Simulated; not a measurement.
# F6Cl2, PBE: a self-consistent calculation at fixed positions

Program: an electronic-structure code (development build), plane waves with its own PAW datasets. The cell is a known structure type with other elements put in, then strained and with its atoms displaced. It was generated, and needn't be a real material.

## Input

Lengths are in Å, energies in eV and positions fractional. Keys for the starting density, mixing and convergence are left out.

```yaml
crystal:
  lattice:
    - [2.506409, 3.584537, -0.053594]
    - [2.587822, -3.643772, 0.048474]
    - [0.006381, 0.092553, -6.470239]
  atoms:
    - { symbol: F, position: [0.12112, 0.894088, 0.030428] }
    - { symbol: F, position: [0.883626, 0.105905, 0.53616] }
    - { symbol: F, position: [0.562031, 0.435456, 0.785668] }
    - { symbol: F, position: [0.42668, 0.559007, 0.289689] }
    - { symbol: F, position: [0.247472, 0.768159, 0.694899] }
    - { symbol: F, position: [0.772394, 0.244496, 0.196146] }
    - { symbol: Cl, position: [0.35742, 0.636875, 0.923976] }
    - { symbol: Cl, position: [0.666338, 0.345525, 0.420961] }
kpoints:
  mp_grid: { grid: [5, 4, 3], shift: [0.0, 0.0, 0.0] }
magnetization:
  spin_polarized: false
scf:
  occupations: { method: fermi_dirac }
  lower_state_search: "off"
hamiltonian:
  pseudopotentials: { kind: paw }
  xc: pbe
basis:
  ecutwfc: 420
```

## Result

- Free energy: -6996.8889 eV per cell, -874.6111 eV per atom (its zero depends on the PAW datasets)
- Energy extrapolated to zero smearing: -6996.8889 eV per cell
- Valence electrons: 56
- k-points at the start of the run: 31
- Spin: not polarised

Electrons near each atom are the smooth valence density's integral over a sphere (radii in Å: F 0.96, Cl 1.28). The spheres may overlap, only waves up to 11 Å⁻¹ are summed, and the values aren't ionic charges.

| Atom | Electrons |
|---|---|
| F 1 | 6.59 |
| F 2 | 6.59 |
| F 3 | 6.68 |
| F 4 | 6.60 |
| F 5 | 6.60 |
| F 6 | 6.69 |
| Cl 7 | 6.53 |
| Cl 8 | 6.63 |

Long-wave Fourier components of the smooth valence density, as its integral over the cell times exp(-iG·r), in electrons:

| h k l | d, Å | Re | Im |
|---|---|---|---|
| 0 0 1 | 6.468 | -0.10 | 0.14 |
| 0 1 0 | 4.208 | -6.14 | -0.44 |
| 1 0 0 | 4.119 | -6.07 | -0.32 |
| 1 -1 0 | 3.612 | -3.92 | 0.69 |
| 0 1 -1 | 3.551 | 7.59 | 7.02 |
| 0 1 1 | 3.504 | -8.02 | 8.03 |
| 1 0 1 | 3.503 | 7.19 | -9.10 |
| 1 0 -1 | 3.446 | -7.41 | -7.34 |
| 0 0 2 | 3.234 | -4.22 | -0.64 |
| 1 -1 1 | 3.193 | 4.69 | -5.81 |
| 1 -1 -1 | 3.116 | -3.52 | -6.92 |
| 0 1 -2 | 2.583 | 12.8 | 10.5 |
| 1 0 2 | 2.566 | 12.3 | -9.60 |
| 1 1 0 | 2.547 | 33.2 | -0.69 |

This state isn't known to be the ground state.
